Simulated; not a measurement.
# W2Sb2Br6, r2SCAN: a self-consistent calculation at fixed positions

Program: an electronic-structure code (development build), plane waves with its own PAW datasets. The cell is a known structure type with other elements put in, at an estimated volume. It was generated, and needn't be a real material.

## Input

Lengths are in Å, energies in eV and positions fractional. Keys for the starting density, mixing and convergence are left out.

```yaml
crystal:
  lattice:
    - [7.223552, 0.0, 0.0]
    - [-3.611776, 6.255783, 0.0]
    - [0.0, 0.0, 6.123637]
  atoms:
    - { symbol: W, position: [0.0, 0.0, 0.0] }
    - { symbol: W, position: [0.0, 0.0, 0.5] }
    - { symbol: Sb, position: [0.3333, 0.6667, 0.75] }
    - { symbol: Sb, position: [0.6666, 0.3333, 0.25] }
    - { symbol: Br, position: [0.1666, 0.3332, 0.25] }
    - { symbol: Br, position: [0.8334, 0.1666, 0.75] }
    - { symbol: Br, position: [0.6668, 0.8334, 0.25] }
    - { symbol: Br, position: [0.8334, 0.6668, 0.75] }
    - { symbol: Br, position: [0.1666, 0.8334, 0.25] }
    - { symbol: Br, position: [0.3332, 0.1666, 0.75] }
kpoints:
  mp_grid: { grid: [3, 3, 3], shift: [0.0, 0.0, 0.5] }
magnetization:
  spin_polarized: false
scf:
  occupations: { method: methfessel_paxton, width: 0.0375 }
  lower_state_search: "off"
hamiltonian:
  pseudopotentials: { kind: paw }
  xc: r2scan
basis:
  ecutwfc: 500
```

## Result

- Free energy: -50545.6223 eV per cell, -5054.5622 eV per atom (its zero depends on the PAW datasets)
- Energy extrapolated to zero smearing: -50545.6220 eV per cell
- Valence electrons: 100
- k-points at the start of the run: 8
- Spin: not polarised

Electrons near each atom are the smooth valence density's integral over a sphere (radii in Å: W 1.40, Sb 1.40, Br 1.40). The spheres may overlap, only waves up to 11 Å⁻¹ are summed, and the values aren't ionic charges.

| Atom | Electrons |
|---|---|
| W 1 | 12.35 |
| W 2 | 12.35 |
| Sb 3 | 12.81 |
| Sb 4 | 12.81 |
| Br 5 | 6.14 |
| Br 6 | 6.14 |
| Br 7 | 6.14 |
| Br 8 | 6.14 |
| Br 9 | 6.14 |
| Br 10 | 6.14 |

Long-wave Fourier components of the smooth valence density, as its integral over the cell times exp(-iG·r), in electrons:

| h k l | d, Å | Re | Im |
|---|---|---|---|
| 0 1 0 | 6.256 | 16.3 | 0.00 |
| 1 0 0 | 6.256 | 16.3 | 0.00 |
| 1 -1 0 | 6.256 | 16.3 | 0.00 |
| 0 1 1 | 4.376 | -11.7 | 0.00 |
| 0 1 -1 | 4.376 | 11.7 | 0.00 |
| 1 0 1 | 4.376 | 11.7 | 0.01 |
| 1 0 -1 | 4.376 | -11.7 | -0.01 |
| 1 -1 1 | 4.376 | -11.7 | -0.01 |
| 1 -1 -1 | 4.376 | 11.7 | 0.01 |
| 1 1 0 | 3.612 | 30.2 | 0.01 |
| 1 -2 0 | 3.612 | 30.2 | 0.01 |
| 2 -1 0 | 3.612 | 30.2 | 0.01 |
| 0 2 0 | 3.128 | -2.81 | 0.00 |
| 2 0 0 | 3.128 | -2.80 | -0.01 |

This state isn't known to be the ground state.
